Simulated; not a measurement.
# Al2Si2Na2, PBE: a self-consistent calculation at fixed positions

Program: an electronic-structure code (development build), plane waves with its own PAW datasets. The cell is strained, with displaced atoms. It was generated, and needn't be a real material. It carries a charge of -1 e.

## Input

Lengths are in Å, energies in eV and positions fractional. Keys for the starting density, mixing and convergence are left out.

```yaml
crystal:
  lattice:
    - [4.028754, -0.023817, 0.012711]
    - [-0.023817, 4.04081, -0.000235]
    - [0.022684, -0.000419, 7.136697]
  atoms:
    - { symbol: Al, position: [0.743619, 0.246576, 0.995596], spin: 0.1667 }
    - { symbol: Al, position: [0.239755, 0.769708, 0.996517], spin: 0.1667 }
    - { symbol: Si, position: [0.257407, 0.247915, 0.229114], spin: 0.1667 }
    - { symbol: Si, position: [0.761629, 0.746773, 0.778501], spin: 0.1667 }
    - { symbol: Na, position: [0.249099, 0.256058, 0.620691], spin: 0.1667 }
    - { symbol: Na, position: [0.754958, 0.75275, 0.379966], spin: 0.1667 }
kpoints:
  mp_grid: { grid: [5, 5, 3], shift: [0.5, 0.5, 0.5] }
magnetization:
  spin_polarized: true
scf:
  occupations: { method: fermi_dirac, width: 0.0221 }
hamiltonian:
  pseudopotentials: { kind: paw }
  xc: pbe
basis:
  ecutwfc: 420
total_charge: -1.0
```

## Result

- Free energy: -5313.1545 eV per cell, -885.5257 eV per atom (its zero depends on the PAW datasets)
- Energy extrapolated to zero smearing: -5313.1519 eV per cell
- Valence electrons: 33
- k-points at the start of the run: 38
- Spin: collinear, with every site's spin moment under 0.01 μB

Electrons near each atom are the smooth valence density's integral over a sphere (radii in Å: Al 1.40, Si 1.40, Na 1.40). The spheres may overlap, only waves up to 11 Å⁻¹ are summed, and the values aren't ionic charges.

| Atom | Electrons |
|---|---|
| Al 1 | 2.31 |
| Al 2 | 2.31 |
| Si 3 | 3.42 |
| Si 4 | 3.50 |
| Na 5 | 8.43 |
| Na 6 | 8.42 |

Long-wave Fourier components of the smooth valence density, as the integral over the cell of the density times exp(-iG·r), in electrons:

| h k l | d, Å | Re | Im |
|---|---|---|---|
| 0 0 1 | 7.137 | -6.57 | 0.11 |
| 1 0 0 | 4.029 | 0.36 | -0.01 |
| 0 0 2 | 3.568 | -0.65 | 0.25 |
| 1 0 1 | 3.518 | 6.24 | 0.14 |
| 0 1 -1 | 3.516 | -6.18 | 0.37 |
| 0 1 1 | 3.516 | 6.64 | -0.28 |
| 1 0 -1 | 3.499 | -6.58 | -0.02 |
| 1 -1 0 | 2.870 | 14.1 | -0.07 |
| 1 1 0 | 2.836 | -14.0 | 0.61 |
| 1 0 2 | 2.679 | -13.1 | 0.27 |
| 0 1 -2 | 2.675 | 13.1 | -0.27 |
| 0 1 2 | 2.675 | -13.0 | 0.40 |
| 1 -1 1 | 2.667 | -9.68 | -0.21 |
| 1 0 -2 | 2.663 | 13.1 | -0.14 |

This state isn't known to be the ground state.
